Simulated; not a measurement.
# Cs2Ni2Zn2Te6, PBE: a self-consistent calculation at fixed positions

Program: an electronic-structure code (development build), plane waves with its own PAW datasets. The cell is a known structure type with other elements put in, then strained and with its atoms displaced. It was generated, and needn't be a real material.

## Input

Lengths are in Å, energies in eV and positions fractional. Keys for the starting density, mixing and convergence are left out.

```yaml
crystal:
  lattice:
    - [4.130416, -0.081811, -0.00176]
    - [2.221507, -8.07521, 0.058722]
    - [0.004659, 0.082568, -11.19365]
  atoms:
    - { symbol: Cs, position: [0.741235, 0.518941, 0.760375] }
    - { symbol: Cs, position: [0.23382, 0.487476, 0.248945] }
    - { symbol: Ni, position: [0.011845, 0.00053, 0.000676] }
    - { symbol: Ni, position: [0.983507, 0.997811, 0.512347] }
    - { symbol: Zn, position: [0.445385, 0.08271, 0.747335] }
    - { symbol: Zn, position: [0.547654, 0.929791, 0.255073] }
    - { symbol: Te, position: [0.404469, 0.222662, 0.948792] }
    - { symbol: Te, position: [0.653476, 0.763163, 0.429989] }
    - { symbol: Te, position: [0.56281, 0.770042, 0.070824] }
    - { symbol: Te, position: [0.393069, 0.221159, 0.554987] }
    - { symbol: Te, position: [0.069729, 0.870375, 0.754945] }
    - { symbol: Te, position: [0.917559, 0.128016, 0.241281] }
kpoints:
  mp_grid: { grid: [5, 3, 2], shift: [0.0, 0.5, 0.0] }
magnetization:
  spin_polarized: false
scf:
  occupations: { method: fermi_dirac }
  lower_state_search: "off"
hamiltonian:
  pseudopotentials: { kind: paw }
  xc: pbe
basis:
  ecutwfc: 420
```

## Result

- Free energy: -71541.5549 eV per cell, -5961.7962 eV per atom (its zero depends on the PAW datasets)
- Energy extrapolated to zero smearing: -71541.3773 eV per cell
- Valence electrons: 174
- k-points at the start of the run: 16
- Spin: not polarised

Electrons near each atom are the smooth valence density's integral over a sphere (radii in Å: Cs 1.40, Ni 1.38, Zn 1.40, Te 1.40). The spheres may overlap, only waves up to 11 Å⁻¹ are summed, and the values aren't ionic charges.

| Atom | Electrons |
|---|---|
| Cs 1 | 6.70 |
| Cs 2 | 6.72 |
| Ni 3 | 17.21 |
| Ni 4 | 17.15 |
| Zn 5 | 11.46 |
| Zn 6 | 11.63 |
| Te 7 | 14.12 |
| Te 8 | 14.14 |
| Te 9 | 14.16 |
| Te 10 | 14.14 |
| Te 11 | 14.14 |
| Te 12 | 14.16 |

Long-wave Fourier components of the smooth valence density, as its integral over the cell times exp(-iG·r), in electrons:

| h k l | d, Å | Re | Im |
|---|---|---|---|
| 0 0 1 | 11.193 | 1.48 | -1.81 |
| 0 1 0 | 8.029 | 68.0 | 0.12 |
| 0 1 -1 | 6.570 | -9.07 | -1.93 |
| 0 1 1 | 6.479 | 9.77 | 0.41 |
| 0 0 2 | 5.596 | 10.4 | -2.85 |
| 0 1 -2 | 4.623 | 14.5 | 0.88 |
| 0 1 2 | 4.559 | 9.55 | -6.87 |
| 1 1 0 | 4.036 | -0.69 | 1.95 |
| 0 2 0 | 4.014 | 4.80 | -4.13 |
| 1 0 0 | 3.961 | -3.12 | 1.09 |
| 1 1 -1 | 3.800 | 19.1 | -8.76 |
| 0 2 -1 | 3.797 | 0.84 | -1.97 |
| 1 1 1 | 3.794 | -7.68 | -3.70 |
| 0 2 1 | 3.761 | -0.63 | 2.14 |

This state isn't known to be the ground state.
